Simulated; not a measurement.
# BrNC7H4, r2SCAN: a self-consistent calculation at fixed positions

Program: an electronic-structure code (development build), plane waves with its own PAW datasets. The cell is strained, with displaced atoms. It was generated, and needn't be a real material.

## Input

Lengths are in Å, energies in eV and positions fractional. Keys for the starting density, mixing and convergence are left out.

```yaml
crystal:
  lattice:
    - [4.714609, 4.226418, 0.085878]
    - [4.796542, -4.317206, 0.048106]
    - [0.029485, -0.018767, -4.126101]
  atoms:
    - { symbol: Br, position: [0.125938, 0.098362, 0.5957] }
    - { symbol: "N", position: [0.431241, 0.42561, 0.774638] }
    - { symbol: C, position: [0.668891, 0.673694, 0.062783] }
    - { symbol: C, position: [0.601296, 0.871315, 0.152473] }
    - { symbol: C, position: [0.85499, 0.593379, 0.132899] }
    - { symbol: H, position: [0.459721, 0.930294, 0.068126] }
    - { symbol: H, position: [0.92105, 0.446012, 0.038929] }
    - { symbol: C, position: [0.728088, 0.020928, 0.26509] }
    - { symbol: C, position: [0.020037, 0.716927, 0.321825] }
    - { symbol: H, position: [0.649469, 0.164578, 0.362022] }
    - { symbol: H, position: [0.170325, 0.661575, 0.330899] }
    - { symbol: C, position: [0.913408, 0.940541, 0.382697] }
    - { symbol: C, position: [0.523, 0.524647, 0.894591] }
kpoints:
  mp_grid: { grid: [3, 3, 4], shift: [0.5, 0.5, 0.0] }
magnetization:
  spin_polarized: false
scf:
  occupations: { method: cold, width: 0.0561 }
  lower_state_search: "off"
hamiltonian:
  pseudopotentials: { kind: paw }
  xc: r2scan
basis:
  ecutwfc: 500
```

## Result

- Free energy: -4997.6684 eV per cell, -384.4360 eV per atom (its zero depends on the PAW datasets)
- Energy extrapolated to zero smearing: -4997.6684 eV per cell
- Valence electrons: 44
- k-points at the start of the run: 19
- Spin: not polarised

Electrons near each atom are the smooth valence density's integral over a sphere (radii in Å: Br 1.40, N 1.02, C 1.06, H 0.66). The spheres may overlap, only waves up to 11 Å⁻¹ are summed, and the values aren't ionic charges.

| Atom | Electrons |
|---|---|
| Br 1 | 6.15 |
| N 2 | 5.63 |
| C 3 | 4.98 |
| C 4 | 4.87 |
| C 5 | 4.70 |
| H 6 | 1.01 |
| H 7 | 0.89 |
| C 8 | 4.84 |
| C 9 | 4.27 |
| H 10 | 0.87 |
| H 11 | 1.01 |
| C 12 | 4.36 |
| C 13 | 5.30 |

Long-wave Fourier components of the smooth valence density, as its integral over the cell times exp(-iG·r), in electrons:

| h k l | d, Å | Re | Im |
|---|---|---|---|
| 0 1 0 | 6.416 | 1.01 | 7.03 |
| 1 0 0 | 6.295 | -0.10 | 7.33 |
| 1 1 0 | 4.755 | -0.42 | 2.68 |
| 1 -1 0 | 4.271 | 12.0 | -0.26 |
| 0 0 1 | 4.126 | 2.58 | -6.78 |
| 0 1 1 | 3.474 | 0.61 | -2.09 |
| 1 0 -1 | 3.469 | -18.1 | 11.4 |
| 0 1 -1 | 3.467 | -17.1 | 10.9 |
| 1 0 1 | 3.433 | 1.12 | -0.19 |
| 0 2 0 | 3.208 | 7.17 | -2.80 |
| 2 0 0 | 3.148 | 4.86 | -2.58 |
| 1 1 -1 | 3.127 | -8.68 | -11.5 |
| 1 1 1 | 3.106 | -0.42 | 2.78 |
| 1 2 0 | 2.991 | -2.02 | -3.88 |

This state isn't known to be the ground state.
